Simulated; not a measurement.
# O3PbTi, BLYP with spin-orbit coupling: a self-consistent calculation at fixed positions

Program: an electronic-structure code (development build), plane waves with its own PAW datasets. The cell is strained, with displaced atoms. It was generated, and needn't be a real material.

## Input

Lengths are in Å, energies in eV and positions fractional. Keys for the starting density, mixing and convergence are left out.

```yaml
crystal:
  lattice:
    - [3.96738814, -0.00786096, -0.02651385]
    - [-0.00786096, 3.87502252, -0.01904978]
    - [-0.02808204, -0.0201765, 4.18475169]
  atoms:
    - { symbol: O, position: [0.49820092, 0.00261542, 0.6131798] }
    - { symbol: O, position: [0.00575319, 0.50217866, 0.61077162] }
    - { symbol: O, position: [0.4988627, 0.49884975, 0.11690334] }
    - { symbol: Pb, position: [0.00167766, 0.99924752, 0.00474289] }
    - { symbol: Ti, position: [0.50610415, 0.50138814, 0.52299309], spin: 1, spin_axis: [-0.00671, -0.00482, 0.99997] }
kpoints:
  mp_grid: { grid: [5, 5, 4], shift: [0.0, 0.0, 0.0] }
magnetization:
  noncollinear: true
  spin_orbit: true
scf:
  occupations: { method: fermi_dirac }
hamiltonian:
  pseudopotentials: { kind: paw_fr }
  xc: blyp
basis:
  ecutwfc: 420
```

## Result

- Free energy: -16192.0301 eV per cell, -3238.4060 eV per atom (its zero depends on the PAW datasets)
- Energy extrapolated to zero smearing: -16192.0301 eV per cell
- Valence electrons: 44
- k-points at the start of the run: 100
- Spin: spinor wavefunctions, with every site's spin moment under 0.01 μB

Electrons near each atom are the smooth valence density's integral over a sphere (radii in Å: O 0.95, Pb 1.40, Ti 1.40). The spheres may overlap, only waves up to 11 Å⁻¹ are summed, and the values aren't ionic charges.

| Atom | Electrons |
|---|---|
| O 1 | 5.72 |
| O 2 | 5.69 |
| O 3 | 5.75 |
| Pb 4 | 11.84 |
| Ti 5 | 12.16 |

Long-wave Fourier components of the smooth valence density, as the integral over the cell of the density times exp(-iG·r), in electrons:

| h k l | d, Å | Re | Im |
|---|---|---|---|
| 0 0 1 | 4.184 | -3.20 | 4.21 |
| 1 0 0 | 3.967 | -4.35 | -0.05 |
| 0 1 0 | 3.875 | -4.35 | 0.06 |
| 1 0 -1 | 2.898 | 10.7 | -1.88 |
| 1 0 1 | 2.860 | 10.7 | 1.46 |
| 0 1 -1 | 2.857 | 10.8 | -1.81 |
| 0 1 1 | 2.829 | 10.6 | 1.72 |
| 1 -1 0 | 2.778 | 9.31 | -0.33 |
| 1 1 0 | 2.766 | 9.27 | -0.06 |
| 1 1 -1 | 2.325 | 8.16 | 6.73 |
| 1 -1 -1 | 2.317 | 8.03 | 6.68 |
| 1 -1 1 | 2.312 | 8.07 | -6.46 |
| 1 1 1 | 2.290 | 7.88 | -6.38 |
| 0 0 2 | 2.092 | 10.8 | -11.4 |

This state isn't known to be the ground state.
